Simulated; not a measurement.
# NaBeH3, PBE: a self-consistent calculation at fixed positions

Program: an electronic-structure code (development build), plane waves with its own PAW datasets. The cell is strained, with displaced atoms. It was generated, and needn't be a real material.

## Input

Lengths are in Å, energies in eV and positions fractional. Keys for the starting density, mixing and convergence are left out.

```yaml
crystal:
  lattice:
    - [3.238593, 0.002571, -0.005474]
    - [0.002571, 3.242032, -0.001749]
    - [-0.005474, -0.001749, 3.243009]
  atoms:
    - { symbol: Na, position: [0.499471, 0.483211, 0.479113] }
    - { symbol: Be, position: [0.989661, 0.967309, 0.983941] }
    - { symbol: H, position: [0.998871, 0.010376, 0.496689] }
    - { symbol: H, position: [0.492917, 0.016387, 0.968479] }
    - { symbol: H, position: [0.996944, 0.473123, 0.01527] }
kpoints:
  mp_grid: { grid: [6, 6, 6], shift: [0.0, 0.5, 0.5] }
magnetization:
  spin_polarized: false
scf:
  occupations: { method: gaussian, width: 0.0951 }
  lower_state_search: "off"
hamiltonian:
  pseudopotentials: { kind: paw }
  xc: pbe
basis:
  ecutwfc: 420
```

## Result

- Free energy: -1626.9041 eV per cell, -325.3808 eV per atom (its zero depends on the PAW datasets)
- Energy extrapolated to zero smearing: -1626.9041 eV per cell
- Valence electrons: 14
- k-points at the start of the run: 108
- Spin: not polarised

Electrons near each atom are the smooth valence density's integral over a sphere (radii in Å: Na 1.40, Be 1.31, H 0.66). The spheres may overlap, only waves up to 11 Å⁻¹ are summed, and the values aren't ionic charges.

| Atom | Electrons |
|---|---|
| Na 1 | 8.53 |
| Be 2 | 2.28 |
| H 3 | 0.72 |
| H 4 | 0.72 |
| H 5 | 0.72 |

Long-wave Fourier components of the smooth valence density, as its integral over the cell times exp(-iG·r), in electrons:

| h k l | d, Å | Re | Im |
|---|---|---|---|
| 0 0 1 | 3.243 | -5.38 | -0.76 |
| 0 1 0 | 3.242 | -5.39 | -0.84 |
| 1 0 0 | 3.239 | -5.42 | 0.01 |
| 1 0 -1 | 2.296 | 5.36 | -0.59 |
| 0 1 -1 | 2.294 | 5.39 | -0.41 |
| 1 1 0 | 2.293 | 5.37 | 0.59 |
| 0 1 1 | 2.292 | 5.22 | 1.48 |
| 1 -1 0 | 2.289 | 5.37 | -0.58 |
| 1 0 1 | 2.288 | 5.35 | 0.62 |
| 1 1 -1 | 1.875 | -6.37 | 0.13 |
| 1 -1 -1 | 1.872 | -6.25 | 1.18 |
| 1 1 1 | 1.869 | -6.24 | -1.27 |
| 1 -1 1 | 1.869 | -6.35 | -0.22 |
| 0 0 2 | 1.621 | 5.18 | 1.21 |

This state isn't known to be the ground state.
